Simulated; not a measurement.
# Sb3Au, r2SCAN: a self-consistent calculation at fixed positions

Program: an electronic-structure code (development build), plane waves with its own PAW datasets. The cell matches entry 1510290 of the Crystallography Open Database, at 0.995 times its volume per atom.

## Input

Lengths are in Å, energies in eV and positions fractional. Keys for the starting density, mixing and convergence are left out.

```yaml
crystal:
  lattice:
    - [-3.034377, 3.034377, 3.034377]
    - [3.034377, -3.034377, 3.034377]
    - [3.034377, 3.034377, -3.034377]
  atoms:
    - { symbol: Sb, position: [0.0, 0.5, 0.5] }
    - { symbol: Sb, position: [0.5, 0.0, 0.5] }
    - { symbol: Sb, position: [0.5, 0.5, 0.0] }
    - { symbol: Au, position: [0.0, 0.0, 0.0] }
kpoints:
  mp_grid: { grid: [4, 4, 4], shift: [0.5, 0.5, 0.5] }
magnetization:
  spin_polarized: false
scf:
  occupations: { method: fermi_dirac, width: 0.1132 }
  lower_state_search: "off"
hamiltonian:
  pseudopotentials: { kind: paw }
  xc: r2scan
basis:
  ecutwfc: 500
```

## Result

- Free energy: -32660.2259 eV per cell, -8165.0565 eV per atom (its zero depends on the PAW datasets)
- Energy extrapolated to zero smearing: -32660.1587 eV per cell
- Valence electrons: 64
- k-points at the start of the run: 6
- Spin: not polarised

Electrons near each atom are the smooth valence density's integral over a sphere (radii in Å: Sb 1.40, Au 1.40). The spheres may overlap, only waves up to 11 Å⁻¹ are summed, and the values aren't ionic charges.

| Atom | Electrons |
|---|---|
| Sb 1 | 12.98 |
| Sb 2 | 12.98 |
| Sb 3 | 12.98 |
| Au 4 | 17.72 |

Long-wave Fourier components of the smooth valence density, as its integral over the cell times exp(-iG·r), in electrons:

| h k l | d, Å | Re | Im |
|---|---|---|---|
| 0 0 1 | 4.291 | 3.65 | 0.00 |
| 0 1 0 | 4.291 | 3.65 | 0.00 |
| 0 1 -1 | 4.291 | 3.65 | 0.00 |
| 1 0 0 | 4.291 | 3.65 | 0.00 |
| 1 0 -1 | 4.291 | 3.65 | 0.00 |
| 1 -1 0 | 4.291 | 3.65 | 0.00 |
| 1 1 -1 | 3.034 | 38.5 | 0.00 |
| 1 -1 1 | 3.034 | 38.5 | 0.00 |
| 1 -1 -1 | 3.034 | 38.5 | 0.00 |
| 0 1 1 | 2.478 | 2.20 | 0.00 |
| 0 1 -2 | 2.478 | 2.20 | 0.00 |
| 0 2 -1 | 2.478 | 2.20 | 0.00 |
| 1 0 1 | 2.478 | 2.20 | 0.00 |
| 1 1 0 | 2.478 | 2.20 | 0.00 |

This state isn't known to be the ground state.
